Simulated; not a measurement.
# As2MnCaYb, PBE +U: a self-consistent calculation at fixed positions

Program: an electronic-structure code (development build), plane waves with its own PAW datasets. The cell is a crystal's, with a point defect. It was generated, and needn't be a real material.

## Input

Lengths are in Å, energies in eV and positions fractional. Keys for the starting density, mixing and convergence are left out.

```yaml
crystal:
  lattice:
    - [2.213373, 3.840494, -0.015961]
    - [-2.131119, 3.793004, -0.023389]
    - [0.012241, -0.037438, 7.179655]
  atoms:
    - { symbol: As, position: [0.355993, 0.331579, 0.225629] }
    - { symbol: As, position: [0.626942, 0.71119, 0.724581] }
    - { symbol: Mn, position: [0.312378, 0.289962, 0.599447] }
    - { symbol: Ca, position: [0.749018, 0.621008, 0.389463] }
    - { symbol: Yb, position: [0.943748, 0.019646, 0.034034] }
kpoints:
  mp_grid: { grid: [5, 5, 3], shift: [0.0, 0.5, 0.5] }
magnetization:
  spin_polarized: true
scf:
  occupations: { method: fermi_dirac }
hamiltonian:
  pseudopotentials: { kind: paw }
  xc: pbe
  hubbard:
    projectors: all-electron-ortho-atomic
    sites:
      - { species: Mn, l: d, u_eff: 1.18 }
      - { species: Yb, l: f, u_eff: 5.7 }
basis:
  ecutwfc: 420
```

## Result

- Free energy: -29223.9533 eV per cell, -5844.7907 eV per atom (its zero depends on the PAW datasets)
- Energy extrapolated to zero smearing: -29223.9397 eV per cell
- Valence electrons: 79
- k-points at the start of the run: 38
- Spin: collinear
- Total spin moment of the cell: about 4.8 μB

Electrons near each atom are the smooth valence density's integral over a sphere (radii in Å: As 1.40, Mn 1.40, Ca 1.40, Yb 1.40). The spheres may overlap, only waves up to 11 Å⁻¹ are summed, and the values aren't ionic charges. The spin moments are the program's own, from other spheres that don't overlap.

| Atom | Electrons | Spin moment, μB |
|---|---|---|
| As 1 | 14.37 | 0.02 |
| As 2 | 14.27 | 0.02 |
| Mn 3 | 14.11 | 3.95 |
| Ca 4 | 8.87 | 0.05 |
| Yb 5 | 22.14 | 0.02 |

Long-wave Fourier components of the smooth valence density, as its integral over the cell times exp(-iG·r), in electrons:

| h k l | d, Å | Re | Im |
|---|---|---|---|
| 0 0 1 | 7.179 | 3.52 | -2.25 |
| 1 1 0 | 3.816 | -6.43 | 7.20 |
| 1 0 0 | 3.811 | -2.40 | 1.58 |
| 0 1 0 | 3.740 | 2.21 | -7.71 |
| 0 0 2 | 3.590 | -0.23 | -19.0 |
| 1 1 -1 | 3.384 | 14.2 | 12.7 |
| 1 0 -1 | 3.369 | 24.8 | 13.7 |
| 1 0 1 | 3.363 | 14.7 | 0.12 |
| 1 1 1 | 3.355 | 40.6 | -2.55 |
| 0 1 -1 | 3.328 | 33.5 | -0.19 |
| 0 1 1 | 3.306 | 10.9 | 0.36 |
| 1 1 -2 | 2.628 | 7.84 | 3.34 |
| 1 0 -2 | 2.616 | 34.2 | 2.39 |
| 1 0 2 | 2.610 | 12.1 | 4.74 |

This state isn't known to be the ground state.
